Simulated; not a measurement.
# Ge2V4O6F2, revPBE: a self-consistent calculation at fixed positions

Program: an electronic-structure code (development build), plane waves with its own PAW datasets. The cell is a known structure type with other elements put in, at an estimated volume. It was generated, and needn't be a real material.

## Input

Lengths are in Å, energies in eV and positions fractional. Keys for the starting density, mixing and convergence are left out.

```yaml
crystal:
  lattice:
    - [4.89246653, 0.0, 0.0]
    - [-2.44623376, 4.2370071, 0.0]
    - [-2.44623376, 1.4123357, 9.16103585]
  atoms:
    - { symbol: Ge, position: [0.75, 0.25, 0.2501] }
    - { symbol: Ge, position: [0.25, 0.75, 0.7499] }
    - { symbol: V, position: [0.43716, 0.56284, 0.31148] }
    - { symbol: V, position: [0.06284, 0.93716, 0.18852] }
    - { symbol: V, position: [0.56284, 0.43716, 0.68852] }
    - { symbol: V, position: [0.93716, 0.06284, 0.81148] }
    - { symbol: O, position: [0.05878, 0.25, 0.2501] }
    - { symbol: O, position: [0.75, 0.55868, 0.2501] }
    - { symbol: O, position: [0.44132, 0.94122, 0.2501] }
    - { symbol: O, position: [0.94122, 0.75, 0.7499] }
    - { symbol: O, position: [0.25, 0.44132, 0.7499] }
    - { symbol: O, position: [0.55868, 0.05878, 0.7499] }
    - { symbol: F, position: [0.5, 0.5, 0.5] }
    - { symbol: F, position: [0.0, 0.0, 0.0] }
kpoints:
  mp_grid: { grid: [4, 4, 2], shift: [0.0, 0.0, 0.0] }
magnetization:
  spin_polarized: false
scf:
  occupations: { method: fermi_dirac, width: 0.0128 }
  lower_state_search: "off"
hamiltonian:
  pseudopotentials: { kind: paw }
  xc: revpbe
basis:
  ecutwfc: 420
```

## Result

- Free energy: -25268.6126 eV per cell, -1804.9009 eV per atom (its zero depends on the PAW datasets)
- Energy extrapolated to zero smearing: -25268.6072 eV per cell
- Valence electrons: 130
- k-points at the start of the run: 20
- Spin: not polarised

Electrons near each atom are the smooth valence density's integral over a sphere (radii in Å: Ge 1.40, V 1.40, O 0.95, F 0.96). The spheres may overlap, only waves up to 11 Å⁻¹ are summed, and the values aren't ionic charges.

| Atom | Electrons |
|---|---|
| Ge 1 | 17.62 |
| Ge 2 | 17.62 |
| V 3 | 14.35 |
| V 4 | 14.35 |
| V 5 | 14.35 |
| V 6 | 14.35 |
| O 7 | 6.21 |
| O 8 | 6.21 |
| O 9 | 6.21 |
| O 10 | 6.21 |
| O 11 | 6.21 |
| O 12 | 6.21 |
| F 13 | 6.90 |
| F 14 | 6.90 |

Long-wave Fourier components of the smooth valence density, as its integral over the cell times exp(-iG·r), in electrons:

| h k l | d, Å | Re | Im |
|---|---|---|---|
| 0 0 1 | 9.161 | -0.04 | 0.00 |
| 0 0 2 | 4.580 | -72.1 | 0.00 |
| 0 1 1 | 4.049 | 15.2 | 0.00 |
| 1 -1 0 | 4.049 | 15.2 | 0.00 |
| 1 0 -1 | 4.049 | 15.2 | 0.00 |
| 0 1 -1 | 3.606 | 34.9 | 0.00 |
| 1 -1 -2 | 3.606 | 34.9 | 0.00 |
| 1 0 1 | 3.606 | 34.9 | 0.00 |
| 0 1 2 | 3.356 | 0.03 | 0.00 |
| 1 0 -2 | 3.356 | 0.03 | 0.00 |
| 0 0 3 | 3.054 | 0.09 | 0.00 |
| 1 -1 -3 | 2.880 | -0.04 | 0.00 |
| 1 0 2 | 2.880 | -0.03 | 0.00 |
| 0 1 3 | 2.668 | -0.75 | 0.00 |

This state isn't known to be the ground state.
